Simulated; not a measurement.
# Dy4H8, RPBE: a self-consistent calculation at fixed positions

Program: an electronic-structure code (development build), plane waves with its own PAW datasets. The cell is strained, with displaced atoms. It was generated, and needn't be a real material.

## Input

Lengths are in Å, energies in eV and positions fractional. Keys for the starting density, mixing and convergence are left out.

```yaml
crystal:
  lattice:
    - [-2.441506, 2.567287, 5.036446]
    - [2.556373, -2.660357, 5.140414]
    - [2.566316, 2.681198, 0.005449]
  atoms:
    - { symbol: Dy, position: [0.965132, 0.010475, 0.993161] }
    - { symbol: Dy, position: [0.005186, 0.482982, 0.534463] }
    - { symbol: Dy, position: [0.50376, 0.975361, 0.481953] }
    - { symbol: Dy, position: [0.505147, 0.499228, 0.030097] }
    - { symbol: H, position: [0.089793, 0.145075, 0.449523] }
    - { symbol: H, position: [0.118618, 0.650898, 0.936526] }
    - { symbol: H, position: [0.637986, 0.148518, 0.959616] }
    - { symbol: H, position: [0.609004, 0.616551, 0.481105] }
    - { symbol: H, position: [0.401843, 0.347445, 0.555032] }
    - { symbol: H, position: [0.353797, 0.903576, 0.014621] }
    - { symbol: H, position: [0.870202, 0.36641, 0.998573] }
    - { symbol: H, position: [0.881136, 0.897442, 0.443861] }
kpoints:
  mp_grid: { grid: [3, 3, 5], shift: [0.5, 0.0, 0.5] }
magnetization:
  spin_polarized: false
scf:
  occupations: { method: fermi_dirac }
  lower_state_search: "off"
hamiltonian:
  pseudopotentials: { kind: paw }
  xc: rpbe
basis:
  ecutwfc: 420
```

## Result

- Free energy: -42585.4141 eV per cell, -3548.7845 eV per atom (its zero depends on the PAW datasets)
- Energy extrapolated to zero smearing: -42584.0139 eV per cell
- Valence electrons: 88
- k-points at the start of the run: 23
- Spin: not polarised

Electrons near each atom are the smooth valence density's integral over a sphere (radii in Å: Dy 1.40, H 0.66). The spheres may overlap, only waves up to 11 Å⁻¹ are summed, and the values aren't ionic charges.

| Atom | Electrons |
|---|---|
| Dy 1 | 18.07 |
| Dy 2 | 17.95 |
| Dy 3 | 17.94 |
| Dy 4 | 17.99 |
| H 5 | 0.71 |
| H 6 | 0.71 |
| H 7 | 0.74 |
| H 8 | 0.73 |
| H 9 | 0.69 |
| H 10 | 0.71 |
| H 11 | 0.73 |
| H 12 | 0.73 |

Long-wave Fourier components of the smooth valence density, as the integral over the cell of the density times exp(-iG·r), in electrons:

| h k l | d, Å | Re | Im |
|---|---|---|---|
| 0 1 0 | 5.972 | 0.12 | -0.90 |
| 1 0 0 | 5.811 | -0.25 | 4.40 |
| 1 1 0 | 5.087 | 0.77 | -1.35 |
| 0 0 1 | 3.708 | 0.23 | -0.51 |
| 1 -1 0 | 3.611 | -0.27 | 7.66 |
| 0 1 -1 | 3.200 | -0.62 | 0.40 |
| 1 0 1 | 3.181 | 0.66 | 10.2 |
| 1 2 0 | 3.104 | 0.23 | 0.21 |
| 0 1 1 | 3.103 | 0.93 | -3.30 |
| 1 0 -1 | 3.073 | -0.11 | -3.59 |
| 2 1 0 | 3.036 | -0.94 | 6.44 |
| 1 1 1 | 3.002 | 48.8 | 0.99 |
| 1 1 -1 | 2.991 | 50.7 | 7.19 |
| 0 2 0 | 2.986 | 49.1 | 4.92 |

This state isn't known to be the ground state. Spin polarisation was switched off, and a magnetic state may lie much lower.
